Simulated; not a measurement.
# Nd2Cl2O4H4, r2SCAN: a self-consistent calculation at fixed positions

Program: an electronic-structure code (development build), plane waves with its own PAW datasets. The cell is a slab in vacuum. It was generated, and needn't be a real material.

## Input

Lengths are in Å, energies in eV and positions fractional. Keys for the starting density, mixing and convergence are left out.

```yaml
crystal:
  lattice:
    - [6.608909, 0.0, 0.0]
    - [-0.210611, -3.775506, 0.0]
    - [0.0, 0.0, 15.092116]
  atoms:
    - { symbol: Nd, position: [0.039641, 0.266367, 0.11724] }
    - { symbol: Nd, position: [0.644159, 0.777943, 0.254247] }
    - { symbol: Cl, position: [0.364621, 0.758728, 0.099811] }
    - { symbol: Cl, position: [0.315761, 0.273447, 0.275549] }
    - { symbol: O, position: [0.896971, 0.756256, 0.034104] }
    - { symbol: O, position: [0.784168, 0.252829, 0.339728] }
    - { symbol: H, position: [0.749003, 0.764276, 0.045307] }
    - { symbol: H, position: [0.921018, 0.247877, 0.326866] }
    - { symbol: O, position: [0.973748, 0.768848, 0.214611] }
    - { symbol: O, position: [0.705465, 0.243441, 0.155685] }
    - { symbol: H, position: [0.066517, 0.765058, 0.264734] }
    - { symbol: H, position: [0.613037, 0.257625, 0.115827] }
kpoints:
  mp_grid: { grid: [3, 5, 1], shift: [0.0, 0.0, 0.0] }
magnetization:
  spin_polarized: false
scf:
  occupations: { method: gaussian, width: 0.0796 }
  lower_state_search: standard
hamiltonian:
  pseudopotentials: { kind: paw }
  xc: r2scan
basis:
  ecutwfc: 500
```

## Result

- Free energy: -19203.4089 eV per cell, -1600.2841 eV per atom (its zero depends on the PAW datasets)
- Energy extrapolated to zero smearing: -19203.3486 eV per cell
- Valence electrons: 70
- k-points at the start of the run: 8
- Spin: not polarised

Electrons near each atom are the smooth valence density's integral over a sphere (radii in Å: Nd 1.40, Cl 1.28, O 0.95, H 0.66). The spheres may overlap, only waves up to 11 Å⁻¹ are summed, and the values aren't ionic charges.

| Atom | Electrons |
|---|---|
| Nd 1 | 11.47 |
| Nd 2 | 11.50 |
| Cl 3 | 6.30 |
| Cl 4 | 6.29 |
| O 5 | 5.81 |
| O 6 | 5.88 |
| H 7 | 0.99 |
| H 8 | 1.18 |
| O 9 | 5.93 |
| O 10 | 6.05 |
| H 11 | 1.03 |
| H 12 | 1.38 |

Long-wave Fourier components of the smooth valence density, as the integral over the cell of the density times exp(-iG·r), in electrons:

| h k l | d, Å | Re | Im |
|---|---|---|---|
| 0 0 1 | 15.092 | 22.4 | -52.9 |
| 0 0 2 | 7.546 | -19.9 | -20.8 |
| 1 0 0 | 6.599 | 8.36 | 13.1 |
| 1 0 1 | 6.046 | 19.0 | -3.16 |
| 1 0 -1 | 6.046 | -1.70 | 2.46 |
| 0 0 3 | 5.031 | -2.42 | 0.51 |
| 1 0 2 | 4.967 | 3.40 | -13.7 |
| 1 0 -2 | 4.967 | 9.16 | 1.84 |
| 1 0 3 | 4.001 | -5.91 | -4.63 |
| 1 0 -3 | 4.001 | 2.49 | 11.7 |
| 0 1 0 | 3.776 | 1.18 | -0.12 |
| 0 0 4 | 3.773 | -0.25 | -9.52 |
| 0 1 1 | 3.663 | -1.80 | 3.53 |
| 0 1 -1 | 3.663 | 2.15 | 5.76 |

This state isn't known to be the ground state. Spin polarisation was switched off, and a magnetic state may lie much lower.
